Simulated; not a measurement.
# As6Sr6, r2SCAN: a self-consistent calculation at fixed positions

Program: an electronic-structure code (development build), plane waves with its own PAW datasets. The cell is a known structure type with other elements put in, at an estimated volume. It was generated, and needn't be a real material.

## Input

Lengths are in Å, energies in eV and positions fractional. Keys for the starting density, mixing and convergence are left out.

```yaml
crystal:
  lattice:
    - [4.05989, 7.031931, 0.0]
    - [-4.05989, 7.031931, 0.0]
    - [0.0, 0.0, 6.090845]
  atoms:
    - { symbol: As, position: [0.3333, 0.3334, 0.191] }
    - { symbol: As, position: [0.3334, 0.3333, 0.809] }
    - { symbol: As, position: [0.6667, 0.6666, 0.191] }
    - { symbol: As, position: [0.6667, 0.6667, 0.809] }
    - { symbol: As, position: [0.0, 0.0, 0.309] }
    - { symbol: As, position: [0.0, 0.0, 0.691] }
    - { symbol: Sr, position: [0.3, 0.7, 0.0] }
    - { symbol: Sr, position: [0.7, 0.0, 0.0] }
    - { symbol: Sr, position: [0.0, 0.3, 0.0] }
    - { symbol: Sr, position: [0.636, 0.364, 0.5] }
    - { symbol: Sr, position: [0.364, 0.0, 0.5] }
    - { symbol: Sr, position: [0.0, 0.636, 0.5] }
kpoints:
  mp_grid: { grid: [3, 3, 3], shift: [0.0, 0.0, 0.0] }
magnetization:
  spin_polarized: false
scf:
  occupations: { method: fermi_dirac }
  lower_state_search: "off"
hamiltonian:
  pseudopotentials: { kind: paw }
  xc: r2scan
basis:
  ecutwfc: 500
```

## Result

- Free energy: -50533.0593 eV per cell, -4211.0883 eV per atom (its zero depends on the PAW datasets)
- Energy extrapolated to zero smearing: -50533.0578 eV per cell
- Valence electrons: 150
- k-points at the start of the run: 10
- Spin: not polarised

Electrons near each atom are the smooth valence density's integral over a sphere (radii in Å: As 1.40, Sr 1.40). The spheres may overlap, only waves up to 11 Å⁻¹ are summed, and the values aren't ionic charges.

| Atom | Electrons |
|---|---|
| As 1 | 14.29 |
| As 2 | 14.29 |
| As 3 | 14.29 |
| As 4 | 14.29 |
| As 5 | 14.29 |
| As 6 | 14.30 |
| Sr 7 | 8.11 |
| Sr 8 | 8.11 |
| Sr 9 | 8.11 |
| Sr 10 | 8.04 |
| Sr 11 | 8.04 |
| Sr 12 | 8.04 |

Long-wave Fourier components of the smooth valence density, as its integral over the cell times exp(-iG·r), in electrons:

| h k l | d, Å | Re | Im |
|---|---|---|---|
| 0 1 0 | 7.032 | 0.56 | 0.00 |
| 1 1 0 | 7.032 | 0.56 | 0.00 |
| 1 0 0 | 7.032 | 0.56 | 0.00 |
| 0 0 1 | 6.091 | 9.90 | 0.00 |
| 0 1 1 | 4.604 | -13.5 | 0.01 |
| 0 1 -1 | 4.604 | -13.5 | -0.01 |
| 1 0 1 | 4.604 | -13.5 | -0.01 |
| 1 0 -1 | 4.604 | -13.4 | 0.01 |
| 1 1 1 | 4.604 | -13.5 | -0.01 |
| 1 1 -1 | 4.604 | -13.4 | 0.01 |
| 1 2 0 | 4.060 | 53.9 | -0.02 |
| 1 -1 0 | 4.060 | 53.9 | -0.02 |
| 2 1 0 | 4.060 | 53.9 | 0.00 |
| 0 2 0 | 3.516 | 0.58 | 0.00 |

This state isn't known to be the ground state.
